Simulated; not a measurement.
# Sr2Mo2P2, a composed functional: a self-consistent calculation at fixed positions

Program: an electronic-structure code (development build), plane waves with its own PAW datasets. The cell is a known structure type with other elements put in, then strained and with its atoms displaced. It was generated, and needn't be a real material.

## Input

Lengths are in Å, energies in eV and positions fractional. Keys for the starting density, mixing and convergence are left out.

```yaml
crystal:
  lattice:
    - [4.557343, 0.163477, 0.061742]
    - [-2.137097, 3.604079, -0.059149]
    - [0.113028, -0.059775, 7.944799]
  atoms:
    - { symbol: Sr, position: [0.084263, 0.101284, 0.001005] }
    - { symbol: Sr, position: [0.015612, 0.10748, 0.490542] }
    - { symbol: Mo, position: [0.366095, 0.727895, 0.762406] }
    - { symbol: Mo, position: [0.68453, 0.359759, 0.21665] }
    - { symbol: P, position: [0.298008, 0.684102, 0.250295] }
    - { symbol: P, position: [0.649983, 0.414335, 0.761436] }
kpoints:
  mp_grid: { grid: [5, 5, 3], shift: [0.0, 0.0, 0.0] }
magnetization:
  spin_polarized: false
scf:
  occupations: { method: fermi_dirac }
  lower_state_search: "off"
hamiltonian:
  pseudopotentials: { kind: paw }
  xc:
    exchange: { pbe: { weight: 1.0, kappa: 0.872, mu: 0.1695 } }
    correlation: pbe
basis:
  ecutwfc: 420
```

## Result

- Free energy: -18366.8644 eV per cell, -3061.1441 eV per atom (its zero depends on the PAW datasets)
- Energy extrapolated to zero smearing: -18366.7303 eV per cell
- Valence electrons: 58
- k-points at the start of the run: 38
- Spin: not polarised

Electrons near each atom are the smooth valence density's integral over a sphere (radii in Å: Sr 1.40, Mo 1.40, P 1.39). The spheres may overlap, only waves up to 11 Å⁻¹ are summed, and the values aren't ionic charges.

| Atom | Electrons |
|---|---|
| Sr 1 | 8.28 |
| Sr 2 | 8.14 |
| Mo 3 | 12.72 |
| Mo 4 | 12.59 |
| P 5 | 4.62 |
| P 6 | 4.74 |

Long-wave Fourier components of the smooth valence density, as its integral over the cell times exp(-iG·r), in electrons:

| h k l | d, Å | Re | Im |
|---|---|---|---|
| 0 0 1 | 7.942 | 3.97 | -0.35 |
| 1 0 0 | 4.003 | -1.60 | -2.47 |
| 0 0 2 | 3.971 | -11.9 | -1.34 |
| 1 -1 0 | 3.744 | -1.36 | 1.80 |
| 0 1 0 | 3.678 | -1.34 | -3.97 |
| 1 0 1 | 3.598 | 8.45 | -4.63 |
| 1 0 -1 | 3.552 | -12.4 | 2.65 |
| 1 -1 1 | 3.430 | -10.8 | -3.65 |
| 0 1 -1 | 3.359 | 10.9 | -3.52 |
| 1 -1 -1 | 3.346 | 9.86 | -3.44 |
| 0 1 1 | 3.316 | -13.2 | 2.24 |
| 1 0 2 | 2.842 | 20.2 | -2.34 |
| 1 0 -2 | 2.797 | 13.2 | -3.78 |
| 1 -1 2 | 2.769 | 12.6 | 4.56 |

This state isn't known to be the ground state.
